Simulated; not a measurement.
# Cu4Zn2Cr2S8, a composed functional: a self-consistent calculation at fixed positions

Program: an electronic-structure code (development build), plane waves with its own PAW datasets. The cell is a known structure type with other elements put in, at an estimated volume. It was generated, and needn't be a real material.

## Input

Lengths are in Å, energies in eV and positions fractional. Keys for the starting density, mixing and convergence are left out.

```yaml
crystal:
  lattice:
    - [7.380343, 0.0, 0.0]
    - [0.0, 6.351, 0.0]
    - [0.0, 0.0, 6.0923]
  atoms:
    - { symbol: Cu, position: [0.24741, 0.17426, 0.33723] }
    - { symbol: Cu, position: [0.25259, 0.82574, 0.83723] }
    - { symbol: Cu, position: [0.75259, 0.17426, 0.33723] }
    - { symbol: Cu, position: [0.74741, 0.82574, 0.83723] }
    - { symbol: Zn, position: [0.0, 0.34747, 0.84124] }
    - { symbol: Zn, position: [0.5, 0.65253, 0.34124] }
    - { symbol: Cr, position: [0.0, 0.6743, 0.3451] }
    - { symbol: Cr, position: [0.5, 0.3257, 0.8451] }
    - { symbol: S, position: [0.0, 0.3611, 0.4632] }
    - { symbol: S, position: [0.5, 0.6389, 0.9632] }
    - { symbol: S, position: [0.0, 0.6784, 0.9961] }
    - { symbol: S, position: [0.5, 0.3216, 0.4961] }
    - { symbol: S, position: [0.26269, 0.1724, 0.9589] }
    - { symbol: S, position: [0.23731, 0.8276, 0.4589] }
    - { symbol: S, position: [0.73731, 0.1724, 0.9589] }
    - { symbol: S, position: [0.76269, 0.8276, 0.4589] }
kpoints:
  mp_grid: { grid: [3, 3, 3], shift: [0.5, 0.5, 0.0] }
magnetization:
  spin_polarized: false
scf:
  occupations: { method: fermi_dirac }
  lower_state_search: "off"
hamiltonian:
  pseudopotentials: { kind: paw }
  xc: { exchange: rpbe, correlation: pbe }
basis:
  ecutwfc: 420
```

## Result

- Free energy: -47185.1475 eV per cell, -2949.0717 eV per atom (its zero depends on the PAW datasets)
- Energy extrapolated to zero smearing: -47184.9612 eV per cell
- Valence electrons: 176
- k-points at the start of the run: 8
- Spin: not polarised

Electrons near each atom are the smooth valence density's integral over a sphere (radii in Å: Cu 1.40, Zn 1.40, Cr 1.40, S 1.32). The spheres may overlap, only waves up to 11 Å⁻¹ are summed, and the values aren't ionic charges.

| Atom | Electrons |
|---|---|
| Cu 1 | 18.71 |
| Cu 2 | 18.71 |
| Cu 3 | 18.71 |
| Cu 4 | 18.71 |
| Zn 5 | 11.50 |
| Zn 6 | 11.50 |
| Cr 7 | 14.27 |
| Cr 8 | 14.27 |
| S 9 | 5.61 |
| S 10 | 5.61 |
| S 11 | 5.63 |
| S 12 | 5.63 |
| S 13 | 5.59 |
| S 14 | 5.59 |
| S 15 | 5.59 |
| S 16 | 5.59 |

Long-wave Fourier components of the smooth valence density, as its integral over the cell times exp(-iG·r), in electrons:

| h k l | d, Å | Re | Im |
|---|---|---|---|
| 0 1 0 | 6.351 | 7.07 | 0.00 |
| 1 1 0 | 4.814 | 0.00 | 5.65 |
| 1 -1 0 | 4.814 | 0.00 | -5.65 |
| 1 0 1 | 4.698 | -3.80 | -5.32 |
| 1 0 -1 | 4.698 | -3.80 | 5.32 |
| 0 1 1 | 4.396 | -17.9 | 10.1 |
| 0 1 -1 | 4.396 | 17.9 | 10.1 |
| 1 1 1 | 3.777 | 0.24 | -0.50 |
| 1 1 -1 | 3.777 | 0.24 | 0.50 |
| 1 -1 1 | 3.777 | 0.24 | -0.50 |
| 1 -1 -1 | 3.777 | 0.24 | 0.50 |
| 2 0 0 | 3.690 | -23.3 | 0.00 |
| 2 1 0 | 3.191 | -57.9 | 0.00 |
| 2 -1 0 | 3.191 | -57.9 | 0.00 |

This state isn't known to be the ground state.
